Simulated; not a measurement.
# Cl4Os, PBE: a self-consistent calculation at fixed positions

Program: an electronic-structure code (development build), plane waves with its own PAW datasets. The cell is strained, with displaced atoms. It was generated, and needn't be a real material.

## Input

Lengths are in Å, energies in eV and positions fractional. Keys for the starting density, mixing and convergence are left out.

```yaml
crystal:
  lattice:
    - [4.065989, 4.314187, 0.11764]
    - [3.833098, -4.092401, -0.059004]
    - [-0.026327, -0.075529, -3.517498]
  atoms:
    - { symbol: Cl, position: [0.165327, 0.747755, 0.500874] }
    - { symbol: Cl, position: [0.768216, 0.203317, 0.510428] }
    - { symbol: Os, position: [0.039421, 0.026519, 0.963671] }
    - { symbol: Cl, position: [0.257768, 0.307927, 0.973716] }
    - { symbol: Cl, position: [0.72864, 0.793684, 0.940164] }
kpoints:
  mp_grid: { grid: [3, 3, 5], shift: [0.5, 0.0, 0.5] }
magnetization:
  spin_polarized: false
scf:
  occupations: { method: fermi_dirac, width: 0.0478 }
  lower_state_search: "off"
hamiltonian:
  pseudopotentials: { kind: paw }
  xc: pbe
basis:
  ecutwfc: 420
```

## Result

- Free energy: -15701.6027 eV per cell, -3140.3205 eV per atom (its zero depends on the PAW datasets)
- Energy extrapolated to zero smearing: -15701.5693 eV per cell
- Valence electrons: 44
- k-points at the start of the run: 23
- Spin: not polarised

Electrons near each atom are the smooth valence density's integral over a sphere (radii in Å: Cl 1.28, Os 1.40). The spheres may overlap, only waves up to 11 Å⁻¹ are summed, and the values aren't ionic charges.

| Atom | Electrons |
|---|---|
| Cl 1 | 6.17 |
| Cl 2 | 6.16 |
| Os 3 | 15.16 |
| Cl 4 | 6.58 |
| Cl 5 | 6.32 |

Long-wave Fourier components of the smooth valence density, as its integral over the cell times exp(-iG·r), in electrons:

| h k l | d, Å | Re | Im |
|---|---|---|---|
| 1 0 0 | 5.913 | 15.6 | -2.43 |
| 0 1 0 | 5.596 | 14.2 | -1.74 |
| 1 -1 0 | 4.196 | 12.0 | 2.00 |
| 1 1 0 | 3.945 | 9.78 | 1.12 |
| 0 0 1 | 3.515 | 9.60 | 4.87 |
| 1 0 -1 | 3.075 | 6.26 | -4.75 |
| 0 1 1 | 3.002 | 7.25 | 0.53 |
| 1 0 1 | 2.970 | 5.34 | -0.99 |
| 2 0 0 | 2.957 | -3.81 | -6.88 |
| 0 1 -1 | 2.952 | 7.38 | -3.87 |
| 0 2 0 | 2.798 | -2.73 | -0.79 |
| 1 -1 -1 | 2.752 | 19.3 | -1.48 |
| 2 -1 0 | 2.683 | 2.90 | -4.06 |
| 1 1 -1 | 2.642 | -3.76 | -3.92 |

This state isn't known to be the ground state.
